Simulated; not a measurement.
# Li2Br2Bi2, PBE: a self-consistent calculation at fixed positions

Program: an electronic-structure code (development build), plane waves with its own PAW datasets. The cell is a known structure type with other elements put in, at an estimated volume. It was generated, and needn't be a real material.

## Input

Lengths are in Å, energies in eV and positions fractional. Keys for the starting density, mixing and convergence are left out.

```yaml
crystal:
  lattice:
    - [3.985218, 0.0, 0.0]
    - [0.0, 3.985218, 0.0]
    - [0.0, 0.0, 8.220338]
  atoms:
    - { symbol: Li, position: [0.0, 0.0, 0.0] }
    - { symbol: Li, position: [0.5, 0.5, 0.0] }
    - { symbol: Br, position: [0.0, 0.5, 0.653] }
    - { symbol: Br, position: [0.5, 0.0, 0.347] }
    - { symbol: Bi, position: [0.0, 0.5, 0.154] }
    - { symbol: Bi, position: [0.5, 0.0, 0.846] }
kpoints:
  mp_grid: { grid: [5, 5, 3], shift: [0.5, 0.5, 0.5] }
magnetization:
  spin_polarized: false
scf:
  occupations: { method: gaussian, width: 0.015 }
  lower_state_search: "off"
hamiltonian:
  pseudopotentials: { kind: paw }
  xc: pbe
basis:
  ecutwfc: 420
```

## Result

- Free energy: -30765.8054 eV per cell, -5127.6342 eV per atom (its zero depends on the PAW datasets)
- Energy extrapolated to zero smearing: -30765.8048 eV per cell
- Valence electrons: 50
- k-points at the start of the run: 12
- Spin: not polarised

Electrons near each atom are the smooth valence density's integral over a sphere (radii in Å: Li 1.40, Br 1.40, Bi 1.40). The spheres may overlap, only waves up to 11 Å⁻¹ are summed, and the values aren't ionic charges.

| Atom | Electrons |
|---|---|
| Li 1 | 3.81 |
| Li 2 | 3.81 |
| Br 3 | 5.97 |
| Br 4 | 5.97 |
| Bi 5 | 12.92 |
| Bi 6 | 12.92 |

Long-wave Fourier components of the smooth valence density, as its integral over the cell times exp(-iG·r), in electrons:

| h k l | d, Å | Re | Im |
|---|---|---|---|
| 0 0 1 | 8.220 | 13.7 | 0.00 |
| 0 0 2 | 4.110 | -5.67 | 0.00 |
| 0 1 1 | 3.586 | 0.00 | 9.08 |
| 0 1 -1 | 3.586 | 0.00 | -9.08 |
| 1 0 1 | 3.586 | 0.00 | -9.08 |
| 1 0 -1 | 3.586 | 0.00 | 9.08 |
| 0 1 2 | 2.861 | 0.00 | 18.8 |
| 0 1 -2 | 2.861 | 0.00 | -18.8 |
| 1 0 2 | 2.861 | 0.00 | -18.8 |
| 1 0 -2 | 2.861 | 0.00 | 18.8 |
| 1 1 0 | 2.818 | -16.1 | 0.00 |
| 1 -1 0 | 2.818 | -16.1 | 0.00 |
| 0 0 3 | 2.740 | -5.53 | 0.00 |
| 1 1 1 | 2.666 | -1.84 | 0.00 |

This state isn't known to be the ground state.
